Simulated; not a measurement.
# Ir6Hf2B7, a composed functional: a self-consistent calculation at fixed positions

Program: an electronic-structure code (development build), plane waves with its own PAW datasets. The cell is a crystal's, with a point defect. It was generated, and needn't be a real material.

## Input

Lengths are in Å, energies in eV and positions fractional. Keys for the starting density, mixing and convergence are left out.

```yaml
crystal:
  lattice:
    - [8.002283, -0.123379, -0.033897]
    - [-4.107991, 6.848814, 0.164268]
    - [-0.01566, 0.078587, 3.469843]
  atoms:
    - { symbol: Ir, position: [0.068628, 0.321841, 0.258686] }
    - { symbol: Ir, position: [0.746026, 0.075406, 0.756777] }
    - { symbol: Ir, position: [0.675827, 0.747796, 0.237478] }
    - { symbol: Ir, position: [0.930334, 0.673198, 0.752535] }
    - { symbol: Ir, position: [0.254613, 0.928892, 0.242389] }
    - { symbol: Ir, position: [0.322772, 0.249719, 0.749312] }
    - { symbol: Hf, position: [0.328449, 0.664226, 0.753696] }
    - { symbol: Hf, position: [0.664012, 0.329068, 0.237138] }
    - { symbol: B, position: [0.997626, 0.004164, 0.008017] }
    - { symbol: B, position: [0.999478, 0.998864, 0.498956] }
    - { symbol: B, position: [0.398584, 0.443132, 0.248036] }
    - { symbol: B, position: [0.952188, 0.393361, 0.746512] }
    - { symbol: B, position: [0.556672, 0.957212, 0.245296] }
    - { symbol: B, position: [0.043686, 0.605945, 0.260094] }
    - { symbol: B, position: [0.441215, 0.04378, 0.741571] }
kpoints:
  mp_grid: { grid: [3, 3, 5], shift: [0.5, 0.5, 0.5] }
magnetization:
  spin_polarized: false
scf:
  occupations: { method: fermi_dirac }
  lower_state_search: "off"
hamiltonian:
  pseudopotentials: { kind: paw }
  xc: { exchange: r2scan, correlation: pbe }
basis:
  ecutwfc: 500
```

## Result

- Free energy: -104243.5534 eV per cell, -6949.5702 eV per atom (its zero depends on the PAW datasets)
- Energy extrapolated to zero smearing: -104243.4654 eV per cell
- Valence electrons: 175
- k-points at the start of the run: 23
- Spin: not polarised

Electrons near each atom are the smooth valence density's integral over a sphere (radii in Å: Ir 1.40, Hf 1.40, B 1.15). The spheres may overlap, only waves up to 11 Å⁻¹ are summed, and the values aren't ionic charges.

| Atom | Electrons |
|---|---|
| Ir 1 | 16.24 |
| Ir 2 | 16.29 |
| Ir 3 | 15.92 |
| Ir 4 | 16.15 |
| Ir 5 | 16.29 |
| Ir 6 | 16.15 |
| Hf 7 | 23.82 |
| Hf 8 | 23.83 |
| B 9 | 3.03 |
| B 10 | 3.01 |
| B 11 | 2.94 |
| B 12 | 3.05 |
| B 13 | 3.00 |
| B 14 | 3.04 |
| B 15 | 3.04 |

Long-wave Fourier components of the smooth valence density, as its integral over the cell times exp(-iG·r), in electrons:

| h k l | d, Å | Re | Im |
|---|---|---|---|
| 1 -1 0 | 6.985 | -13.4 | 0.38 |
| 1 0 0 | 6.798 | -7.08 | -1.92 |
| 0 1 0 | 6.780 | -6.54 | -2.02 |
| 2 -1 0 | 4.000 | 9.55 | -0.67 |
| 1 -2 0 | 3.988 | 10.6 | -0.53 |
| 1 1 0 | 3.884 | 8.11 | 2.51 |
| 2 -2 0 | 3.492 | -31.4 | 1.21 |
| 0 0 1 | 3.467 | 3.26 | -1.54 |
| 2 0 0 | 3.399 | -31.6 | 0.79 |
| 0 2 0 | 3.390 | -33.0 | -0.94 |
| 0 1 1 | 3.144 | -17.2 | 0.85 |
| 1 -1 -1 | 3.143 | 17.3 | 0.89 |
| 1 0 1 | 3.108 | 17.4 | 3.81 |
| 1 -1 1 | 3.070 | -18.2 | -3.04 |

This state isn't known to be the ground state.
